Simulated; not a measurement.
# LiCl, PBE: a self-consistent calculation at fixed positions

Program: an electronic-structure code (development build), plane waves with its own PAW datasets. The cell is a known structure type with other elements put in, at an estimated volume, with no exact symmetry. It was generated, and needn't be a real material.

## Input

Lengths are in Å, energies in eV and positions fractional. Keys for the starting density, mixing and convergence are left out.

```yaml
crystal:
  lattice:
    - [0.00459068, 2.40153204, 2.36220671]
    - [2.40172616, 0.01248645, 2.35430995]
    - [2.41575868, 2.40766879, -0.00154706]
  atoms:
    - { symbol: Li, position: [0.995762, 0.988107, 0.020472] }
    - { symbol: Cl, position: [0.472891, 0.512728, 0.475275] }
kpoints:
  mp_grid: { grid: [6, 7, 6], shift: [0.0, 0.5, 0.0] }
magnetization:
  spin_polarized: false
scf:
  occupations: { method: gaussian, width: 0.2812 }
  lower_state_search: "off"
hamiltonian:
  pseudopotentials: { kind: paw }
  xc: pbe
basis:
  ecutwfc: 420
```

## Result

- Free energy: -1287.5919 eV per cell, -643.7960 eV per atom (its zero depends on the PAW datasets)
- Energy extrapolated to zero smearing: -1287.5919 eV per cell
- Valence electrons: 10
- k-points at the start of the run: 128
- Spin: not polarised

Electrons near each atom are the smooth valence density's integral over a sphere (radii in Å: Li 1.40, Cl 1.28). The spheres may overlap, only waves up to 11 Å⁻¹ are summed, and the values aren't ionic charges.

| Atom | Electrons |
|---|---|
| Li 1 | 3.19 |
| Cl 2 | 6.36 |

Long-wave Fourier components of the smooth valence density, as its integral over the cell times exp(-iG·r), in electrons:

| h k l | d, Å | Re | Im |
|---|---|---|---|
| 0 0 1 | 2.765 | -1.34 | -0.74 |
| 1 1 1 | 2.763 | -1.27 | -0.83 |
| 1 0 0 | 2.756 | -1.31 | -0.49 |
| 0 1 0 | 2.744 | -1.33 | 0.39 |
| 0 1 1 | 2.406 | 4.03 | 0.09 |
| 1 0 1 | 2.398 | 3.88 | 0.58 |
| 1 1 0 | 2.359 | 3.89 | 0.37 |
| 1 1 2 | 1.705 | 1.95 | 0.05 |
| 1 -1 0 | 1.692 | 1.96 | 0.09 |
| 1 0 -1 | 1.688 | 1.95 | 0.22 |
| 2 1 1 | 1.684 | 1.90 | 0.25 |
| 1 2 1 | 1.681 | 1.94 | 0.17 |
| 0 1 -1 | 1.679 | 1.90 | 0.13 |
| 0 1 2 | 1.452 | 1.05 | -0.26 |

This state isn't known to be the ground state.
